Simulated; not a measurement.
# PLiS4ZnGe, r2SCAN: a self-consistent calculation at fixed positions

Program: an electronic-structure code (development build), plane waves with its own PAW datasets. The cell is a crystal's, with a point defect. It was generated, and needn't be a real material.

## Input

Lengths are in Å, energies in eV and positions fractional. Keys for the starting density, mixing and convergence are left out.

```yaml
crystal:
  lattice:
    - [0.002519, 6.10276, -0.002565]
    - [6.078389, 0.002519, 0.004858]
    - [3.036681, 3.054632, -4.722974]
  atoms:
    - { symbol: P, position: [0.760809, 0.282217, 0.475216] }
    - { symbol: Li, position: [0.494245, 0.506646, 0.987107] }
    - { symbol: S, position: [0.406477, 0.913117, 0.719448] }
    - { symbol: S, position: [0.080209, 0.153567, 0.24285] }
    - { symbol: S, position: [0.882731, 0.392517, 0.708302] }
    - { symbol: S, position: [0.668461, 0.561363, 0.282414] }
    - { symbol: Zn, position: [0.976918, 0.981348, 0.995802] }
    - { symbol: Ge, position: [0.045782, 0.636559, 0.789328] }
kpoints:
  mp_grid: { grid: [4, 4, 4], shift: [0.5, 0.5, 0.0] }
magnetization:
  spin_polarized: false
scf:
  occupations: { method: fermi_dirac, width: 0.0272 }
  lower_state_search: "off"
hamiltonian:
  pseudopotentials: { kind: paw }
  xc: r2scan
basis:
  ecutwfc: 500
```

## Result

- Free energy: -12217.2795 eV per cell, -1527.1599 eV per atom (its zero depends on the PAW datasets)
- Energy extrapolated to zero smearing: -12217.2747 eV per cell
- Valence electrons: 58
- k-points at the start of the run: 32
- Spin: not polarised

Electrons near each atom are the smooth valence density's integral over a sphere (radii in Å: P 1.39, Li 1.40, S 1.32, Zn 1.40, Ge 1.40). The spheres may overlap, only waves up to 11 Å⁻¹ are summed, and the values aren't ionic charges.

| Atom | Electrons |
|---|---|
| P 1 | 5.26 |
| Li 2 | 2.63 |
| S 3 | 5.31 |
| S 4 | 5.30 |
| S 5 | 5.49 |
| S 6 | 5.75 |
| Zn 7 | 11.05 |
| Ge 8 | 12.88 |

Long-wave Fourier components of the smooth valence density, as its integral over the cell times exp(-iG·r), in electrons:

| h k l | d, Å | Re | Im |
|---|---|---|---|
| 1 0 1 | 5.128 | 15.9 | 4.85 |
| 1 0 0 | 5.124 | 20.9 | 3.62 |
| 0 1 0 | 5.116 | -1.77 | 4.50 |
| 0 1 1 | 5.108 | -3.23 | 1.07 |
| 0 0 1 | 4.724 | 9.42 | 11.3 |
| 1 1 1 | 4.308 | -2.44 | 0.44 |
| 1 -1 0 | 4.305 | -1.76 | -7.23 |
| 1 -1 1 | 3.185 | 16.1 | -18.0 |
| 1 1 0 | 3.184 | 6.88 | -0.40 |
| 1 1 2 | 3.183 | 10.6 | 4.30 |
| 1 -1 -1 | 3.179 | 6.22 | 17.7 |
| 2 0 1 | 3.051 | 9.21 | 10.0 |
| 0 2 1 | 3.039 | 10.5 | -1.99 |
| 1 0 2 | 2.800 | -1.98 | 7.37 |

This state isn't known to be the ground state.
